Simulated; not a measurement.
# Se2PrRb, PBEsol +U with spin-orbit coupling: a self-consistent calculation at fixed positions

Program: an electronic-structure code (development build), plane waves with its own PAW datasets. The cell is a known structure type with other elements put in, at an estimated volume. It was generated, and needn't be a real material.

## Input

Lengths are in Å, energies in eV and positions fractional. Keys for the starting density, mixing and convergence are left out.

```yaml
crystal:
  lattice:
    - [2.104905, 3.645801, 0.0]
    - [-2.104905, 3.645801, 0.0]
    - [-2.104905, 1.215264, 7.92714]
  atoms:
    - { symbol: Se, position: [0.23239, 0.53522, 0.69717] }
    - { symbol: Se, position: [0.76761, 0.46478, 0.30283] }
    - { symbol: Pr, position: [0.5, 0.0, 0.5], spin: 2, spin_axis: [-0.25387, 0.14657, 0.95607] }
    - { symbol: Rb, position: [0.0, 0.0, 0.0] }
kpoints:
  mp_grid: { grid: [5, 5, 3], shift: [0.0, 0.5, 0.5] }
magnetization:
  noncollinear: true
  spin_orbit: true
scf:
  occupations: { method: fermi_dirac }
hamiltonian:
  pseudopotentials: { kind: paw_fr }
  xc: pbesol
  hubbard:
    projectors: all-electron-ortho-atomic
    sites: [{ species: Pr, l: f, u_eff: 4.24 }]
basis:
  ecutwfc: 420
```

## Result

- Free energy: -20920.2453 eV per cell, -5230.0613 eV per atom (its zero depends on the PAW datasets)
- Energy extrapolated to zero smearing: -20920.2453 eV per cell
- Valence electrons: 54
- k-points at the start of the run: 38
- Spin: spinor wavefunctions
- Total spin moment of the cell: about (0.3, 0.2, 1.7) μB

Electrons near each atom are the smooth valence density's integral over a sphere (radii in Å: Se 1.40, Pr 1.40, Rb 1.40). The spheres may overlap, only waves up to 11 Å⁻¹ are summed, and the values aren't ionic charges. The spin moments are the program's own, under a smooth weight round each atom that overlaps its neighbours', so an atom can show some of a neighbour's spin and they needn't add up to the total.

| Atom | Electrons | Spin moment (x, y, z), μB |
|---|---|---|
| Se 1 | 15.14 | 0.00, 0.00, -0.01 |
| Se 2 | 15.14 | 0.00, 0.00, -0.01 |
| Pr 3 | 10.39 | 0.32, 0.19, 1.60 |
| Rb 4 | 7.43 | 0.00, 0.00, 0.00 |

Eigenvalues of the Hubbard occupation matrices (spin and orbital together):

- Pr 3 4f: 0.00 0.00 0.01 0.01 0.01 0.01 0.01 0.02 0.02 0.02 0.02 0.03 1.00 1.00

Long-wave Fourier components of the smooth valence density, as its integral over the cell times exp(-iG·r), in electrons:

| h k l | d, Å | Re | Im |
|---|---|---|---|
| 0 0 1 | 7.927 | -13.3 | 0.00 |
| 0 0 2 | 3.964 | -6.97 | 0.00 |
| 0 1 1 | 3.604 | 0.88 | 0.00 |
| 1 0 0 | 3.604 | 0.88 | 0.00 |
| 1 1 0 | 3.604 | 0.88 | 0.00 |
| 0 1 0 | 3.486 | -11.7 | 0.00 |
| 1 0 -1 | 3.486 | -11.7 | 0.00 |
| 1 1 1 | 3.486 | -11.7 | 0.00 |
| 1 1 -1 | 3.108 | 30.5 | 0.00 |
| 0 1 2 | 3.108 | 30.5 | 0.00 |
| 1 0 1 | 3.108 | 30.5 | 0.00 |
| 0 1 -1 | 2.893 | 9.88 | 0.00 |
| 1 0 -2 | 2.893 | 9.88 | 0.00 |
| 1 1 2 | 2.893 | 9.88 | 0.00 |

This state isn't known to be the ground state. An open f shell has many self-consistent states, and a run often ends in a higher one.
